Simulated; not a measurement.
# Br2Te2Fe2S4, r2SCAN: a self-consistent calculation at fixed positions

Program: an electronic-structure code (development build), plane waves with its own PAW datasets. The cell is a crystal's, with a point defect. It was generated, and needn't be a real material.

## Input

Lengths are in Å, energies in eV and positions fractional. Keys for the starting density, mixing and convergence are left out.

```yaml
crystal:
  lattice:
    - [-0.009771, 3.940423, -0.024055]
    - [6.432811, -1.986291, -0.049457]
    - [0.277766, 0.058641, -9.556663]
  atoms:
    - { symbol: Br, position: [0.192483, 0.557702, 0.33472] }
    - { symbol: Te, position: [0.670826, 0.385547, 0.682945] }
    - { symbol: Fe, position: [0.935023, 0.009013, 0.015524] }
    - { symbol: Fe, position: [0.91497, 0.981477, 0.520893] }
    - { symbol: Te, position: [0.378778, 0.72713, 0.92476] }
    - { symbol: Br, position: [0.581445, 0.284497, 0.113066] }
    - { symbol: S, position: [0.322198, 0.673541, 0.549097] }
    - { symbol: S, position: [0.585464, 0.282918, 0.457719] }
    - { symbol: S, position: [0.891493, 0.814637, 0.238809] }
    - { symbol: S, position: [0.03908, 0.165585, 0.748453] }
kpoints:
  mp_grid: { grid: [5, 3, 2], shift: [0.0, 0.0, 0.5] }
magnetization:
  spin_polarized: false
scf:
  occupations: { method: fermi_dirac }
  lower_state_search: "off"
hamiltonian:
  pseudopotentials: { kind: paw }
  xc: r2scan
basis:
  ecutwfc: 500
```

## Result

- Free energy: -32163.6092 eV per cell, -3216.3609 eV per atom (its zero depends on the PAW datasets)
- Energy extrapolated to zero smearing: -32163.4709 eV per cell
- Valence electrons: 102
- k-points at the start of the run: 15
- Spin: not polarised

Electrons near each atom are the smooth valence density's integral over a sphere (radii in Å: Br 1.40, Te 1.40, Fe 1.40, S 1.32). The spheres may overlap, only waves up to 11 Å⁻¹ are summed, and the values aren't ionic charges.

| Atom | Electrons |
|---|---|
| Br 1 | 6.11 |
| Te 2 | 14.11 |
| Fe 3 | 15.12 |
| Fe 4 | 14.95 |
| Te 5 | 13.96 |
| Br 6 | 6.00 |
| S 7 | 5.25 |
| S 8 | 5.33 |
| S 9 | 5.06 |
| S 10 | 5.34 |

Long-wave Fourier components of the smooth valence density, as its integral over the cell times exp(-iG·r), in electrons:

| h k l | d, Å | Re | Im |
|---|---|---|---|
| 0 0 1 | 9.553 | -1.18 | 11.4 |
| 0 1 0 | 6.423 | 11.5 | 1.83 |
| 0 1 1 | 5.428 | 12.6 | 4.42 |
| 0 1 -1 | 5.237 | 1.57 | 13.0 |
| 0 0 2 | 4.777 | 22.9 | -7.00 |
| 0 1 2 | 3.906 | 10.3 | 7.35 |
| 1 -1 0 | 3.773 | 12.8 | 8.59 |
| 0 1 -2 | 3.764 | 40.8 | 12.8 |
| 1 0 0 | 3.761 | 8.65 | 11.9 |
| 1 0 1 | 3.528 | -5.88 | -13.1 |
| 1 -1 1 | 3.510 | -1.54 | 6.03 |
| 1 -1 -1 | 3.508 | -1.17 | 11.5 |
| 1 0 -1 | 3.473 | -0.04 | -1.50 |
| 0 2 0 | 3.212 | 6.83 | 6.07 |

This state isn't known to be the ground state.
